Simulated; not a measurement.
# GeSrP2O8, r2SCAN: a self-consistent calculation at fixed positions

Program: an electronic-structure code (development build), plane waves with its own PAW datasets. The cell is strained, with displaced atoms. It was generated, and needn't be a real material.

## Input

Lengths are in Å, energies in eV and positions fractional. Keys for the starting density, mixing and convergence are left out.

```yaml
crystal:
  lattice:
    - [3.952434, 2.563915, 0.153584]
    - [3.970493, -2.591932, 0.137011]
    - [0.253937, -0.025832, -7.53574]
  atoms:
    - { symbol: Ge, position: [0.00096, 0.000745, 0.999005] }
    - { symbol: Sr, position: [0.994162, 0.000561, 0.501006] }
    - { symbol: P, position: [0.365215, 0.362145, 0.793504] }
    - { symbol: P, position: [0.628571, 0.626846, 0.202356] }
    - { symbol: O, position: [0.242054, 0.229908, 0.952684] }
    - { symbol: O, position: [0.771245, 0.76461, 0.04401] }
    - { symbol: O, position: [0.304579, 0.312896, 0.597259] }
    - { symbol: O, position: [0.690444, 0.683391, 0.397519] }
    - { symbol: O, position: [0.735593, 0.238362, 0.815505] }
    - { symbol: O, position: [0.765639, 0.273, 0.185073] }
    - { symbol: O, position: [0.263736, 0.768711, 0.186215] }
    - { symbol: O, position: [0.233753, 0.727586, 0.812056] }
kpoints:
  mp_grid: { grid: [4, 4, 3], shift: [0.0, 0.0, 0.0] }
magnetization:
  spin_polarized: false
scf:
  occupations: { method: fermi_dirac }
  lower_state_search: "off"
hamiltonian:
  pseudopotentials: { kind: paw }
  xc: r2scan
basis:
  ecutwfc: 500
```

## Result

- Free energy: -13934.0169 eV per cell, -1161.1681 eV per atom (its zero depends on the PAW datasets)
- Energy extrapolated to zero smearing: -13934.0169 eV per cell
- Valence electrons: 82
- k-points at the start of the run: 26
- Spin: not polarised

Electrons near each atom are the smooth valence density's integral over a sphere (radii in Å: Ge 1.40, Sr 1.40, P 1.39, O 0.95). The spheres may overlap, only waves up to 11 Å⁻¹ are summed, and the values aren't ionic charges.

| Atom | Electrons |
|---|---|
| Ge 1 | 14.14 |
| Sr 2 | 7.94 |
| P 3 | 8.94 |
| P 4 | 9.06 |
| O 5 | 5.92 |
| O 6 | 5.88 |
| O 7 | 5.88 |
| O 8 | 5.88 |
| O 9 | 5.91 |
| O 10 | 5.96 |
| O 11 | 5.94 |
| O 12 | 5.91 |

Long-wave Fourier components of the smooth valence density, as the integral over the cell of the density times exp(-iG·r), in electrons:

| h k l | d, Å | Re | Im |
|---|---|---|---|
| 0 0 1 | 7.540 | 17.3 | 0.14 |
| 0 1 0 | 4.336 | 10.3 | -0.20 |
| 1 0 0 | 4.309 | 11.2 | 0.03 |
| 1 1 0 | 3.964 | 18.7 | -0.10 |
| 0 0 2 | 3.770 | 10.2 | 0.21 |
| 0 1 1 | 3.765 | 19.5 | 0.21 |
| 1 0 -1 | 3.753 | -3.94 | -0.17 |
| 0 1 -1 | 3.752 | -3.51 | -0.16 |
| 1 0 1 | 3.729 | 19.2 | 0.20 |
| 1 1 -1 | 3.513 | 19.6 | 0.08 |
| 1 1 1 | 3.504 | -2.40 | -0.24 |
| 0 1 2 | 2.851 | 13.1 | -0.31 |
| 1 0 -2 | 2.848 | 16.9 | 0.39 |
| 0 1 -2 | 2.839 | 16.9 | -0.30 |

This state isn't known to be the ground state.
